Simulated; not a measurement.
# LiAl2O6ClYbCu2Mn, r2SCAN: a self-consistent calculation at fixed positions

Program: an electronic-structure code (development build), plane waves with its own PAW datasets. The cell is a stack of two films. It was generated, and needn't be a real material.

## Input

Lengths are in Å, energies in eV and positions fractional. Keys for the starting density, mixing and convergence are left out.

```yaml
crystal:
  lattice:
    - [4.690876, 0.009249, 0.032505]
    - [-0.013024, -6.744456, -0.140457]
    - [0.051456, 0.157886, 7.616824]
  atoms:
    - { symbol: Li, position: [0.815465, 0.128105, 0.130465] }
    - { symbol: Al, position: [0.285061, 0.124219, 0.348372] }
    - { symbol: Al, position: [0.811467, 0.117929, 0.581377] }
    - { symbol: O, position: [0.202808, 0.230742, 0.097227] }
    - { symbol: O, position: [0.629577, 0.26135, 0.367866] }
    - { symbol: O, position: [0.131537, 0.240091, 0.56056] }
    - { symbol: O, position: [0.989523, 0.97257, 0.362024] }
    - { symbol: O, position: [0.506369, 0.971664, 0.566009] }
    - { symbol: O, position: [0.456453, 0.99567, 0.128065] }
    - { symbol: Cl, position: [0.809014, 0.615404, 0.122667] }
    - { symbol: Yb, position: [0.111686, 0.350454, 0.870434] }
    - { symbol: Cu, position: [0.599957, 0.620557, 0.87822] }
    - { symbol: Cu, position: [0.601374, 0.119854, 0.888465] }
    - { symbol: Mn, position: [0.114112, 0.867581, 0.877821] }
kpoints:
  mp_grid: { grid: [4, 3, 3], shift: [0.5, 0.0, 0.0] }
magnetization:
  spin_polarized: false
scf:
  occupations: { method: gaussian, width: 0.2042 }
  lower_state_search: standard
hamiltonian:
  pseudopotentials: { kind: paw }
  xc: r2scan
basis:
  ecutwfc: 500
```

## Result

- Free energy: -36745.9955 eV per cell, -2624.7140 eV per atom (its zero depends on the PAW datasets)
- Energy extrapolated to zero smearing: -36745.8366 eV per cell
- Valence electrons: 129
- k-points at the start of the run: 18
- Spin: not polarised

Electrons near each atom are the smooth valence density's integral over a sphere (radii in Å: Li 1.40, Al 1.40, O 0.95, Cl 1.28, Yb 1.40, Cu 1.40, Mn 1.40). The spheres may overlap, only waves up to 11 Å⁻¹ are summed, and the values aren't ionic charges.

| Atom | Electrons |
|---|---|
| Li 1 | 3.66 |
| Al 2 | 3.57 |
| Al 3 | 3.61 |
| O 4 | 5.63 |
| O 5 | 5.58 |
| O 6 | 5.77 |
| O 7 | 5.66 |
| O 8 | 5.58 |
| O 9 | 5.49 |
| Cl 10 | 6.18 |
| Yb 11 | 22.22 |
| Cu 12 | 18.40 |
| Cu 13 | 18.45 |
| Mn 14 | 13.73 |

Long-wave Fourier components of the smooth valence density, as its integral over the cell times exp(-iG·r), in electrons:

| h k l | d, Å | Re | Im |
|---|---|---|---|
| 0 0 1 | 7.611 | 45.3 | 31.0 |
| 0 1 0 | 6.740 | 14.3 | -23.1 |
| 0 1 -1 | 5.153 | -10.3 | 8.72 |
| 0 1 1 | 4.945 | -7.86 | -6.77 |
| 1 0 0 | 4.691 | -3.00 | -0.27 |
| 1 0 1 | 4.018 | 2.33 | -1.45 |
| 1 0 -1 | 3.969 | -8.30 | 1.80 |
| 1 -1 0 | 3.856 | 3.16 | 4.79 |
| 1 1 0 | 3.844 | -17.2 | -7.96 |
| 0 0 2 | 3.806 | 10.4 | 48.3 |
| 1 -1 1 | 3.489 | -11.3 | 0.96 |
| 1 1 -1 | 3.449 | -14.4 | 2.84 |
| 1 1 1 | 3.414 | -5.87 | -10.1 |
| 1 -1 -1 | 3.393 | 13.8 | 1.53 |

This state isn't known to be the ground state.
